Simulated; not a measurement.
# CuAl2, HSE06: a self-consistent calculation at fixed positions

Program: an electronic-structure code (development build), plane waves with its own PAW datasets. The cell is a known structure type with other elements put in, at an estimated volume. It was generated, and needn't be a real material.

## Input

Lengths are in Å, energies in eV and positions fractional. Keys for the starting density, mixing and convergence are left out.

```yaml
crystal:
  lattice:
    - [0.0, 2.9273, 2.9273]
    - [2.9273, 0.0, 2.9273]
    - [2.9273, 2.9273, 0.0]
  atoms:
    - { symbol: Cu, position: [0.0, 0.0, 0.0] }
    - { symbol: Al, position: [0.25, 0.25, 0.25] }
    - { symbol: Al, position: [0.75, 0.75, 0.75] }
kpoints:
  mp_grid: { grid: [3, 3, 3], shift: [0, 0, 0] }
magnetization:
  spin_polarized: false
scf:
  occupations: { method: fermi_dirac }
hamiltonian:
  pseudopotentials: { kind: paw }
  xc: hse06
basis:
  ecutwfc: 420
```

## Result

The hybrid ran on the mesh above. Its free energy and density were then corrected to a 5×5×5 mesh, by adding the change that a PBE run showed between the two meshes.

- Free energy: -7700.3476 eV per cell, -2566.7825 eV per atom (its zero depends on the PAW datasets)
- Valence electrons: 25
- k-points at the start of the run: 4
- Spin: not polarised

Electrons near each atom are the smooth valence density's integral over a sphere (radii in Å: Cu 1.40, Al 1.40). The spheres may overlap, only waves up to 11 Å⁻¹ are summed, and the values aren't ionic charges.

| Atom | Electrons |
|---|---|
| Cu 1 | 18.94 |
| Al 2 | 2.18 |
| Al 3 | 2.18 |

Long-wave Fourier components of the smooth valence density, as its integral over the cell times exp(-iG·r), in electrons:

| h k l | d, Å | Re | Im |
|---|---|---|---|
| 0 0 1 | 3.380 | 15.3 | 0.00 |
| 0 1 0 | 3.380 | 15.3 | 0.00 |
| 1 0 0 | 3.380 | 15.3 | 0.00 |
| 1 1 1 | 3.380 | 15.3 | 0.00 |
| 0 1 1 | 2.927 | 13.6 | 0.00 |
| 1 0 1 | 2.927 | 13.6 | 0.00 |
| 1 1 0 | 2.927 | 13.6 | 0.00 |
| 0 1 -1 | 2.070 | 11.4 | 0.00 |
| 1 0 -1 | 2.070 | 11.4 | 0.00 |
| 1 1 2 | 2.070 | 11.4 | 0.00 |
| 1 2 1 | 2.070 | 11.4 | 0.00 |
| 1 -1 0 | 2.070 | 11.4 | 0.00 |
| 2 1 1 | 2.070 | 11.4 | 0.00 |
| 0 1 2 | 1.765 | 10.1 | 0.00 |

This state isn't known to be the ground state.
